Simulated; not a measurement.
# Mn2Pt2, a composed functional: a self-consistent calculation at fixed positions

Program: an electronic-structure code (development build), plane waves with its own PAW datasets. The cell matches entry 1522760 of the Crystallography Open Database, at 1.002 times its volume per atom.

## Input

Lengths are in Å, energies in eV and positions fractional. Keys for the starting density, mixing and convergence are left out.

```yaml
crystal:
  lattice:
    - [5.657142, 0.0, 0.0]
    - [0.0, 2.828571, 0.0]
    - [0.0, 0.0, 3.671038]
  atoms:
    - { symbol: Mn, position: [0.0, 0.0, 0.0], spin: 4.5 }
    - { symbol: Mn, position: [0.5, 0.0, 0.0], spin: -4.5 }
    - { symbol: Pt, position: [0.25, 0.5, 0.5], spin: 0.0 }
    - { symbol: Pt, position: [0.75, 0.5, 0.5], spin: 0.0 }
kpoints:
  mp_grid: { grid: [3, 6, 5], shift: [0.5, 0.5, 0.5] }
magnetization:
  spin_polarized: true
scf:
  occupations: { method: methfessel_paxton, width: 0.0979 }
hamiltonian:
  pseudopotentials: { kind: paw }
  xc: { exchange: b88, correlation: none }
basis:
  ecutwfc: 420
```

## Result

- Free energy: -32616.7076 eV per cell, -8154.1769 eV per atom (its zero depends on the PAW datasets)
- Energy extrapolated to zero smearing: -32616.7072 eV per cell
- Valence electrons: 66
- k-points at the start of the run: 18
- Spin: collinear
- Total spin moment of the cell: about 0.0 μB

Electrons near each atom are the smooth valence density's integral over a sphere (radii in Å: Mn 1.40, Pt 1.40). The spheres may overlap, only waves up to 11 Å⁻¹ are summed, and the values aren't ionic charges. The spin moments are the program's own, from other spheres that don't overlap.

| Atom | Electrons | Spin moment, μB |
|---|---|---|
| Mn 1 | 14.41 | 3.87 |
| Mn 2 | 14.41 | -3.87 |
| Pt 3 | 17.15 | 0.00 |
| Pt 4 | 17.15 | 0.00 |

Long-wave Fourier components of the smooth valence density, as its integral over the cell times exp(-iG·r), in electrons:

| h k l | d, Å | Re | Im |
|---|---|---|---|
| 0 0 1 | 3.671 | -2.39 | 0.00 |
| 0 1 0 | 2.829 | -0.56 | 0.00 |
| 2 0 0 | 2.829 | -0.52 | 0.00 |
| 0 1 1 | 2.241 | 32.0 | 0.00 |
| 0 1 -1 | 2.241 | 32.0 | 0.00 |
| 2 0 1 | 2.241 | 32.0 | 0.00 |
| 2 0 -1 | 2.241 | 32.0 | 0.00 |
| 2 1 0 | 2.000 | 27.8 | 0.00 |
| 2 -1 0 | 2.000 | 27.8 | 0.00 |
| 0 0 2 | 1.835 | 24.3 | 0.00 |
| 2 1 1 | 1.756 | 3.23 | 0.00 |
| 2 1 -1 | 1.756 | 3.23 | 0.00 |
| 2 -1 1 | 1.756 | 3.23 | 0.00 |
| 2 -1 -1 | 1.756 | 3.23 | 0.00 |

This state isn't known to be the ground state.
